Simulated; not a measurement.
# O4Al2K2, a composed functional: a self-consistent calculation at fixed positions

Program: an electronic-structure code (development build), plane waves with its own PAW datasets. The cell is a known structure type with other elements put in, then strained and with its atoms displaced. It was generated, and needn't be a real material. It carries a charge of -1 e.

## Input

Lengths are in Å, energies in eV and positions fractional. Keys for the starting density, mixing and convergence are left out.

```yaml
crystal:
  lattice:
    - [0.010048, 3.846863, 3.890012]
    - [3.917866, -0.038984, 3.939044]
    - [3.929063, 3.907091, -0.050181]
  atoms:
    - { symbol: O, position: [0.102932, 0.146472, 0.138146] }
    - { symbol: O, position: [0.614576, 0.124562, 0.145538] }
    - { symbol: O, position: [0.132483, 0.123344, 0.608182] }
    - { symbol: O, position: [0.125767, 0.658003, 0.111775] }
    - { symbol: Al, position: [0.959948, 0.001373, 0.029907] }
    - { symbol: Al, position: [0.193437, 0.281738, 0.267011] }
    - { symbol: K, position: [0.501297, 0.515575, 0.504285] }
    - { symbol: K, position: [0.732777, 0.750283, 0.763278] }
kpoints:
  mp_grid: { grid: [4, 4, 4], shift: [0.0, 0.5, 0.5] }
magnetization:
  spin_polarized: false
scf:
  occupations: { method: fermi_dirac }
  lower_state_search: "off"
hamiltonian:
  pseudopotentials: { kind: paw }
  xc: { exchange: { rpw86: 0.27, pbe: 0.73 }, correlation: pbe }
total_charge: -1
basis:
  ecutwfc: 420
```

## Result

- Free energy: -6440.7550 eV per cell, -805.0944 eV per atom (its zero depends on the PAW datasets)
- Energy extrapolated to zero smearing: -6440.7337 eV per cell
- Valence electrons: 49
- k-points at the start of the run: 32
- Spin: not polarised

Electrons near each atom are the smooth valence density's integral over a sphere (radii in Å: O 0.95, Al 1.40, K 1.40). The spheres may overlap, only waves up to 11 Å⁻¹ are summed, and the values aren't ionic charges.

| Atom | Electrons |
|---|---|
| O 1 | 5.91 |
| O 2 | 5.90 |
| O 3 | 5.87 |
| O 4 | 5.94 |
| Al 5 | 5.72 |
| Al 6 | 5.64 |
| K 7 | 7.91 |
| K 8 | 7.91 |

Long-wave Fourier components of the smooth valence density, as the integral over the cell of the density times exp(-iG·r), in electrons:

| h k l | d, Å | Re | Im |
|---|---|---|---|
| 0 0 1 | 4.571 | 1.88 | -3.43 |
| 0 1 0 | 4.553 | 2.63 | -1.54 |
| 1 1 1 | 4.494 | 2.71 | 3.22 |
| 1 0 0 | 4.478 | 2.22 | -1.89 |
| 1 1 0 | 3.939 | 0.54 | -1.36 |
| 0 1 1 | 3.918 | -1.73 | -0.07 |
| 1 0 1 | 3.896 | 0.75 | -0.51 |
| 0 1 -1 | 2.805 | 10.2 | 2.19 |
| 1 0 -1 | 2.778 | 9.73 | 1.74 |
| 1 2 1 | 2.778 | 10.1 | 1.53 |
| 1 1 2 | 2.770 | 9.84 | -2.18 |
| 1 -1 0 | 2.755 | 9.58 | 0.97 |
| 2 1 1 | 2.735 | 9.50 | -0.52 |
| 1 1 -1 | 2.390 | -8.84 | 10.3 |

This state isn't known to be the ground state.
